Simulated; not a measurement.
# LuSnMn4, PBE: a self-consistent calculation at fixed positions

Program: an electronic-structure code (development build), plane waves with its own PAW datasets. The cell is a known structure type with other elements put in, then strained and with its atoms displaced. It was generated, and needn't be a real material.

## Input

Lengths are in Å, energies in eV and positions fractional. Keys for the starting density, mixing and convergence are left out.

```yaml
crystal:
  lattice:
    - [0.031228, 3.586193, 3.616439]
    - [3.621088, -0.007955, 3.655622]
    - [3.637674, 3.641962, -0.024541]
  atoms:
    - { symbol: Lu, position: [0.005353, 0.995389, 0.00097] }
    - { symbol: Sn, position: [0.249141, 0.260115, 0.240385] }
    - { symbol: Mn, position: [0.616537, 0.619875, 0.623623] }
    - { symbol: Mn, position: [0.139929, 0.623545, 0.618395] }
    - { symbol: Mn, position: [0.630797, 0.624714, 0.126476] }
    - { symbol: Mn, position: [0.627858, 0.125924, 0.629422] }
kpoints:
  mp_grid: { grid: [4, 4, 4], shift: [0.5, 0.0, 0.0] }
magnetization:
  spin_polarized: false
scf:
  occupations: { method: gaussian, width: 0.0346 }
  lower_state_search: "off"
hamiltonian:
  pseudopotentials: { kind: paw }
  xc: pbe
basis:
  ecutwfc: 420
```

## Result

- Free energy: -36351.0632 eV per cell, -6058.5105 eV per atom (its zero depends on the PAW datasets)
- Energy extrapolated to zero smearing: -36351.0614 eV per cell
- Valence electrons: 99
- k-points at the start of the run: 32
- Spin: not polarised

Electrons near each atom are the smooth valence density's integral over a sphere (radii in Å: Lu 1.40, Sn 1.40, Mn 1.40). The spheres may overlap, only waves up to 11 Å⁻¹ are summed, and the values aren't ionic charges.

| Atom | Electrons |
|---|---|
| Lu 1 | 23.05 |
| Sn 2 | 12.30 |
| Mn 3 | 14.67 |
| Mn 4 | 14.68 |
| Mn 5 | 14.65 |
| Mn 6 | 14.65 |

Long-wave Fourier components of the smooth valence density, as its integral over the cell times exp(-iG·r), in electrons:

| h k l | d, Å | Re | Im |
|---|---|---|---|
| 0 0 1 | 4.225 | 3.21 | 6.73 |
| 0 1 0 | 4.199 | 1.76 | 7.29 |
| 1 1 1 | 4.187 | 0.78 | -5.31 |
| 1 0 0 | 4.139 | 2.04 | 5.64 |
| 1 1 0 | 3.648 | 11.5 | 0.47 |
| 1 0 1 | 3.617 | 10.9 | -1.36 |
| 0 1 1 | 3.614 | 11.1 | 0.49 |
| 0 1 -1 | 2.591 | 22.7 | -0.72 |
| 1 1 2 | 2.574 | 22.6 | -1.06 |
| 1 2 1 | 2.573 | 22.7 | -1.52 |
| 1 0 -1 | 2.562 | 22.6 | 1.22 |
| 2 1 1 | 2.546 | 22.5 | -2.12 |
| 1 -1 0 | 2.540 | 22.4 | 0.43 |
| 1 1 -1 | 2.207 | 23.3 | -18.7 |

This state isn't known to be the ground state.
